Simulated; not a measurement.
# Cs2AgAuCl5Br, PBEsol with spin-orbit coupling: a self-consistent calculation at fixed positions

Program: an electronic-structure code (development build), plane waves with its own PAW datasets. The cell is a crystal's, with a point defect. It was generated, and needn't be a real material.

## Input

Lengths are in Å, energies in eV and positions fractional. Keys for the starting density, mixing and convergence are left out.

```yaml
crystal:
  lattice:
    - [-0.034847, 5.313636, 5.136569]
    - [5.170834, 0.08159, 5.020131]
    - [5.257505, 5.283869, -0.00508]
  atoms:
    - { symbol: Cs, position: [0.258439, 0.256396, 0.238598] }
    - { symbol: Cs, position: [0.731705, 0.747923, 0.777998] }
    - { symbol: Ag, position: [0.494379, 0.504741, 0.513918] }
    - { symbol: Au, position: [0.986526, 0.997087, 0.010926] }
    - { symbol: Cl, position: [0.725128, 0.268793, 0.245182] }
    - { symbol: Cl, position: [0.23338, 0.800564, 0.219933] }
    - { symbol: Cl, position: [0.246315, 0.787315, 0.73335] }
    - { symbol: Cl, position: [0.793906, 0.212987, 0.755604] }
    - { symbol: Br, position: [0.253934, 0.250193, 0.735639] }
    - { symbol: Cl, position: [0.772045, 0.735581, 0.253899] }
kpoints:
  mp_grid: { grid: [3, 3, 3], shift: [0.5, 0.5, 0.0] }
magnetization:
  noncollinear: true
  spin_orbit: true
scf:
  occupations: { method: fermi_dirac }
hamiltonian:
  pseudopotentials: { kind: paw_fr }
  xc: pbesol
basis:
  ecutwfc: 420
```

## Result

- Free energy: -39799.3719 eV per cell, -3979.9372 eV per atom (its zero depends on the PAW datasets)
- Energy extrapolated to zero smearing: -39799.3375 eV per cell
- Valence electrons: 98
- k-points at the start of the run: 14
- Spin: spinor wavefunctions, with every site's spin moment under 0.01 μB

Electrons near each atom are the smooth valence density's integral over a sphere (radii in Å: Cs 1.40, Ag 1.40, Au 1.40, Cl 1.28, Br 1.40). The spheres may overlap, only waves up to 11 Å⁻¹ are summed, and the values aren't ionic charges.

| Atom | Electrons |
|---|---|
| Cs 1 | 6.68 |
| Cs 2 | 6.68 |
| Ag 3 | 17.91 |
| Au 4 | 17.82 |
| Cl 5 | 6.15 |
| Cl 6 | 6.19 |
| Cl 7 | 6.17 |
| Cl 8 | 6.21 |
| Br 9 | 6.11 |
| Cl 10 | 6.21 |

Long-wave Fourier components of the smooth valence density, as its integral over the cell times exp(-iG·r), in electrons:

| h k l | d, Å | Re | Im |
|---|---|---|---|
| 1 0 0 | 6.062 | 0.63 | 0.72 |
| 0 0 1 | 6.014 | 1.52 | 0.01 |
| 1 1 1 | 6.005 | 1.67 | 2.17 |
| 0 1 0 | 5.881 | 2.62 | 0.82 |
| 1 0 1 | 5.257 | 31.3 | 0.95 |
| 0 1 1 | 5.230 | 30.7 | 0.52 |
| 1 1 0 | 5.079 | 31.2 | -0.45 |
| 1 1 2 | 3.727 | 26.5 | -4.13 |
| 2 1 1 | 3.693 | 27.9 | 3.51 |
| 1 -1 0 | 3.689 | 27.7 | -0.90 |
| 1 0 -1 | 3.688 | 27.2 | 3.85 |
| 0 1 -1 | 3.614 | 27.7 | 1.01 |
| 1 2 1 | 3.601 | 27.1 | -0.68 |
| 2 1 2 | 3.179 | -0.76 | 3.17 |

This state isn't known to be the ground state.
